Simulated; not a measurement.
# Ir3Be, a composed functional: a self-consistent calculation at fixed positions

Program: an electronic-structure code (development build), plane waves with its own PAW datasets. The cell is a known structure type with other elements put in, at an estimated volume. It was generated, and needn't be a real material.

## Input

Lengths are in Å, energies in eV and positions fractional. Keys for the starting density, mixing and convergence are left out.

```yaml
crystal:
  lattice:
    - [3.661511, 0.0, 0.0]
    - [0.0, 3.661511, 0.0]
    - [0.0, 0.0, 3.661511]
  atoms:
    - { symbol: Ir, position: [0.0, 0.5, 0.5] }
    - { symbol: Ir, position: [0.5, 0.0, 0.5] }
    - { symbol: Ir, position: [0.5, 0.5, 0.0] }
    - { symbol: Be, position: [0.0, 0.0, 0.0] }
kpoints:
  mp_grid: { grid: [3, 3, 3], shift: [0, 0, 0] }
magnetization:
  spin_polarized: false
scf:
  occupations: { method: fermi_dirac }
hamiltonian:
  pseudopotentials: { kind: paw }
  xc: { exchange: pbe, correlation: pbe, exx: { coeff: 0.409 } }
basis:
  ecutwfc: 420
```

## Result

The hybrid ran on the mesh above. Its free energy and density were then corrected to a 5×5×5 mesh, by adding the change that a PBE run showed between the two meshes.

- Free energy: -35893.4185 eV per cell, -8973.3546 eV per atom (its zero depends on the PAW datasets)
- Valence electrons: 53
- k-points at the start of the run: 4
- Spin: not polarised

Electrons near each atom are the smooth valence density's integral over a sphere (radii in Å: Ir 1.40, Be 1.31). The spheres may overlap, only waves up to 11 Å⁻¹ are summed, and the values aren't ionic charges.

| Atom | Electrons |
|---|---|
| Ir 1 | 16.51 |
| Ir 2 | 16.51 |
| Ir 3 | 16.51 |
| Be 4 | 2.16 |

Long-wave Fourier components of the smooth valence density, as its integral over the cell times exp(-iG·r), in electrons:

| h k l | d, Å | Re | Im |
|---|---|---|---|
| 0 0 1 | 3.662 | -10.9 | 0.00 |
| 0 1 0 | 3.662 | -10.9 | 0.00 |
| 1 0 0 | 3.662 | -10.9 | 0.00 |
| 0 1 1 | 2.589 | -8.15 | 0.00 |
| 0 1 -1 | 2.589 | -8.15 | 0.00 |
| 1 0 1 | 2.589 | -8.15 | 0.00 |
| 1 0 -1 | 2.589 | -8.15 | 0.00 |
| 1 1 0 | 2.589 | -8.15 | 0.00 |
| 1 -1 0 | 2.589 | -8.15 | 0.00 |
| 1 1 1 | 2.114 | 18.8 | 0.00 |
| 1 1 -1 | 2.114 | 18.8 | 0.00 |
| 1 -1 1 | 2.114 | 18.8 | 0.00 |
| 1 -1 -1 | 2.114 | 18.8 | 0.00 |
| 0 0 2 | 1.831 | 14.2 | 0.00 |

A later search on this cell and these settings reached a state 11 meV per atom lower, so the state above isn't the ground state.
